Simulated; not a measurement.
# Cl6K2, r2SCAN: a self-consistent calculation at fixed positions

Program: an electronic-structure code (development build), plane waves with its own PAW datasets. The cell is a crystal's, with a point defect. It was generated, and needn't be a real material.

## Input

Lengths are in Å, energies in eV and positions fractional. Keys for the starting density, mixing and convergence are left out.

```yaml
crystal:
  lattice:
    - [-0.080368, 5.051949, 5.027559]
    - [4.949154, -0.037621, 4.984811]
    - [4.964478, 5.024527, -0.052946]
  atoms:
    - { symbol: Cl, position: [0.813327, 0.157421, 0.245075] }
    - { symbol: Cl, position: [0.231171, 0.785085, 0.249438] }
    - { symbol: Cl, position: [0.228279, 0.746035, 0.789879] }
    - { symbol: Cl, position: [0.781156, 0.193495, 0.757418] }
    - { symbol: Cl, position: [0.240937, 0.255233, 0.718163] }
    - { symbol: Cl, position: [0.746227, 0.760112, 0.274899] }
    - { symbol: K, position: [0.267455, 0.188238, 0.278763] }
    - { symbol: K, position: [0.703728, 0.730421, 0.802683] }
kpoints:
  mp_grid: { grid: [3, 3, 3], shift: [0.5, 0.0, 0.5] }
magnetization:
  spin_polarized: false
scf:
  occupations: { method: fermi_dirac }
  lower_state_search: "off"
hamiltonian:
  pseudopotentials: { kind: paw }
  xc: r2scan
basis:
  ecutwfc: 500
```

## Result

- Free energy: -9591.2768 eV per cell, -1198.9096 eV per atom (its zero depends on the PAW datasets)
- Energy extrapolated to zero smearing: -9590.9978 eV per cell
- Valence electrons: 60
- k-points at the start of the run: 14
- Spin: not polarised

Electrons near each atom are the smooth valence density's integral over a sphere (radii in Å: Cl 1.28, K 1.40). The spheres may overlap, only waves up to 11 Å⁻¹ are summed, and the values aren't ionic charges.

| Atom | Electrons |
|---|---|
| Cl 1 | 5.94 |
| Cl 2 | 5.98 |
| Cl 3 | 5.96 |
| Cl 4 | 5.97 |
| Cl 5 | 5.98 |
| Cl 6 | 5.97 |
| K 7 | 7.79 |
| K 8 | 7.78 |

Long-wave Fourier components of the smooth valence density, as its integral over the cell times exp(-iG·r), in electrons:

| h k l | d, Å | Re | Im |
|---|---|---|---|
| 1 0 0 | 5.865 | 2.16 | -0.80 |
| 0 0 1 | 5.822 | 0.84 | -0.40 |
| 0 1 0 | 5.798 | 8.42 | 1.67 |
| 1 1 1 | 5.740 | 2.81 | 0.20 |
| 1 0 1 | 5.057 | -3.01 | 1.00 |
| 1 1 0 | 5.032 | -2.35 | -2.43 |
| 0 1 1 | 4.996 | -1.93 | -1.69 |
| 1 0 -1 | 3.580 | 2.68 | 3.61 |
| 1 -1 0 | 3.577 | 4.81 | 2.87 |
| 0 1 -1 | 3.571 | 1.23 | 8.91 |
| 2 1 1 | 3.563 | 2.69 | 1.26 |
| 1 1 2 | 3.531 | 2.66 | -1.07 |
| 1 2 1 | 3.512 | 2.91 | 1.96 |
| 2 0 1 | 3.059 | 4.87 | -0.82 |

This state isn't known to be the ground state.
